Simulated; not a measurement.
# Hg2CuHf, a composed functional: a self-consistent calculation at fixed positions

Program: an electronic-structure code (development build), plane waves with its own PAW datasets. The cell is strained, with displaced atoms. It was generated, and needn't be a real material.

## Input

Lengths are in Å, energies in eV and positions fractional. Keys for the starting density, mixing and convergence are left out.

```yaml
crystal:
  lattice:
    - [0.028092, 3.388763, 3.519048]
    - [3.408852, -0.058159, 3.6053]
    - [3.346085, 3.412247, 0.004608]
  atoms:
    - { symbol: Hg, position: [0.009995, 0.050781, 0.026899] }
    - { symbol: Hg, position: [0.787448, 0.776129, 0.777099] }
    - { symbol: Cu, position: [0.482668, 0.533915, 0.461216] }
    - { symbol: Hf, position: [0.223619, 0.380767, 0.224394] }
kpoints:
  mp_grid: { grid: [3, 3, 3], shift: [0, 0, 0] }
magnetization:
  spin_polarized: false
scf:
  occupations: { method: fermi_dirac }
hamiltonian:
  pseudopotentials: { kind: paw }
  xc: { preset: r2scan0, exx: 0.251 }
basis:
  ecutwfc: 500
```

## Result

The hybrid ran on the mesh above. Its free energy and density were then corrected to a 5×5×5 mesh, by adding the change that an r2SCAN run showed between the two meshes.

- Free energy: -50006.7566 eV per cell, -12501.6892 eV per atom (its zero depends on the PAW datasets)
- Valence electrons: 85
- k-points at the start of the run: 14
- Spin: not polarised

Electrons near each atom are the smooth valence density's integral over a sphere (radii in Å: Hg 1.40, Cu 1.40, Hf 1.40). The spheres may overlap, only waves up to 11 Å⁻¹ are summed, and the values aren't ionic charges.

| Atom | Electrons |
|---|---|
| Hg 1 | 18.78 |
| Hg 2 | 18.64 |
| Cu 3 | 18.51 |
| Hf 4 | 23.71 |

Long-wave Fourier components of the smooth valence density, as its integral over the cell times exp(-iG·r), in electrons:

| h k l | d, Å | Re | Im |
|---|---|---|---|
| 0 1 0 | 4.060 | -13.9 | -0.04 |
| 1 1 1 | 3.971 | -1.78 | -5.23 |
| 0 0 1 | 3.963 | 4.93 | -11.4 |
| 1 0 0 | 3.930 | 5.73 | -7.79 |
| 1 1 0 | 3.558 | 0.61 | 10.3 |
| 1 0 1 | 3.429 | -2.40 | 1.56 |
| 0 1 1 | 3.362 | -0.02 | 9.94 |
| 0 1 -1 | 2.498 | 41.1 | -19.9 |
| 1 2 1 | 2.476 | 31.3 | -30.2 |
| 2 1 1 | 2.441 | 41.9 | -14.7 |
| 1 0 -1 | 2.413 | 47.6 | -1.28 |
| 1 -1 0 | 2.413 | 40.1 | 18.1 |
| 1 1 2 | 2.389 | 40.4 | -13.1 |
| 1 2 0 | 2.159 | 3.68 | -7.94 |

This state isn't known to be the ground state.
